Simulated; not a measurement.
# Mo6Si2, PBE: a self-consistent calculation at fixed positions

Program: an electronic-structure code (development build), plane waves with its own PAW datasets. The cell is strained, with displaced atoms. It was generated, and needn't be a real material.

## Input

Lengths are in Å, energies in eV and positions fractional. Keys for the starting density, mixing and convergence are left out.

```yaml
crystal:
  lattice:
    - [4.982052, 0.017648, 0.013678]
    - [0.017648, 4.962297, 0.020683]
    - [0.013678, 0.020683, 4.950987]
  atoms:
    - { symbol: Mo, position: [0.245888, 0.003335, 0.507187] }
    - { symbol: Mo, position: [0.50148, 0.755009, 0.990121] }
    - { symbol: Mo, position: [0.740031, 0.004381, 0.489605] }
    - { symbol: Mo, position: [0.499556, 0.247453, 0.997192] }
    - { symbol: Mo, position: [0.989726, 0.50883, 0.748472] }
    - { symbol: Mo, position: [0.999586, 0.497124, 0.25622] }
    - { symbol: Si, position: [0.995619, 0.003005, 0.008026] }
    - { symbol: Si, position: [0.502444, 0.50576, 0.494175] }
kpoints:
  mp_grid: { grid: [4, 4, 4], shift: [0.0, 0.5, 0.5] }
magnetization:
  spin_polarized: false
scf:
  occupations: { method: fermi_dirac, width: 0.142 }
  lower_state_search: "off"
hamiltonian:
  pseudopotentials: { kind: paw }
  xc: pbe
basis:
  ecutwfc: 420
```

## Result

- Free energy: -31010.2411 eV per cell, -3876.2801 eV per atom (its zero depends on the PAW datasets)
- Energy extrapolated to zero smearing: -31010.1055 eV per cell
- Valence electrons: 92
- k-points at the start of the run: 32
- Spin: not polarised

Electrons near each atom are the smooth valence density's integral over a sphere (radii in Å: Mo 1.40, Si 1.40). The spheres may overlap, only waves up to 11 Å⁻¹ are summed, and the values aren't ionic charges.

| Atom | Electrons |
|---|---|
| Mo 1 | 12.87 |
| Mo 2 | 12.89 |
| Mo 3 | 12.90 |
| Mo 4 | 12.88 |
| Mo 5 | 12.88 |
| Mo 6 | 12.89 |
| Si 7 | 3.63 |
| Si 8 | 3.64 |

Long-wave Fourier components of the smooth valence density, as its integral over the cell times exp(-iG·r), in electrons:

| h k l | d, Å | Re | Im |
|---|---|---|---|
| 1 0 0 | 4.982 | -0.44 | 0.92 |
| 0 1 0 | 4.962 | 0.56 | -0.08 |
| 0 0 1 | 4.951 | -0.55 | 0.45 |
| 1 1 0 | 3.528 | -15.6 | -0.34 |
| 1 0 1 | 3.521 | -14.4 | -0.61 |
| 0 1 1 | 3.519 | -15.0 | 0.15 |
| 1 -1 0 | 3.503 | -15.4 | -0.86 |
| 1 0 -1 | 3.502 | -15.3 | 0.81 |
| 0 1 -1 | 3.490 | -12.8 | 0.51 |
| 1 1 1 | 2.887 | 1.22 | 0.00 |
| 1 -1 -1 | 2.862 | -1.07 | 0.04 |
| 1 1 -1 | 2.860 | -0.91 | 0.19 |
| 1 -1 1 | 2.857 | 1.90 | 0.06 |
| 2 0 0 | 2.491 | 13.5 | -0.33 |

This state isn't known to be the ground state.
